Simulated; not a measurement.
# Li3, a composed functional: a self-consistent calculation at fixed positions

Program: an electronic-structure code (development build), plane waves with its own PAW datasets. The cell is a crystal's, with a point defect. It was generated, and needn't be a real material.

## Input

Lengths are in Å, energies in eV and positions fractional. Keys for the starting density, mixing and convergence are left out.

```yaml
crystal:
  lattice:
    - [0.036426, 3.001124, 3.159318]
    - [3.138041, -0.059043, 3.254787]
    - [3.109911, 3.068463, -0.030913]
  atoms:
    - { symbol: Li, position: [0.517057, 0.456752, 0.398399] }
    - { symbol: Li, position: [0.257722, 0.229046, 0.206748] }
    - { symbol: Li, position: [0.828421, 0.640811, 0.780921] }
kpoints:
  mp_grid: { grid: [4, 3, 3], shift: [0, 0, 0] }
magnetization:
  spin_polarized: false
scf:
  occupations: { method: gaussian, width: 0.0225 }
hamiltonian:
  pseudopotentials: { kind: paw }
  xc: { preset: r2scan0, exx: 0.248 }
basis:
  ecutwfc: 500
```

## Result

The hybrid ran on the mesh above. Its free energy and density were then corrected to a 5×5×5 mesh, by adding the change that an r2SCAN run showed between the two meshes.

- Free energy: -614.0918 eV per cell, -204.6973 eV per atom (its zero depends on the PAW datasets)
- Valence electrons: 9
- k-points at the start of the run: 19
- Spin: not polarised

Electrons near each atom are the smooth valence density's integral over a sphere (radii in Å: Li 1.40). The spheres may overlap, only waves up to 11 Å⁻¹ are summed, and the values aren't ionic charges.

| Atom | Electrons |
|---|---|
| Li 1 | 2.58 |
| Li 2 | 2.52 |
| Li 3 | 2.52 |

Long-wave Fourier components of the smooth valence density, as its integral over the cell times exp(-iG·r), in electrons:

| h k l | d, Å | Re | Im |
|---|---|---|---|
| 0 1 0 | 3.681 | -2.88 | -0.95 |
| 0 0 1 | 3.639 | -0.61 | -1.12 |
| 1 1 1 | 3.591 | -2.00 | -1.50 |
| 1 0 0 | 3.537 | -1.03 | -0.03 |
| 1 1 0 | 3.220 | -1.81 | -0.21 |
| 0 1 1 | 3.105 | -2.08 | -0.14 |
| 1 0 1 | 3.062 | -1.51 | 1.58 |
| 0 1 -1 | 2.265 | 4.03 | 0.43 |
| 1 2 1 | 2.259 | 3.38 | 3.13 |
| 1 0 -1 | 2.213 | 4.11 | -2.00 |
| 1 1 2 | 2.184 | 2.98 | 2.15 |
| 1 -1 0 | 2.177 | 3.56 | -2.29 |
| 2 1 1 | 2.176 | 4.04 | 0.72 |
| 1 2 0 | 1.959 | -0.50 | -0.12 |

This state isn't known to be the ground state.
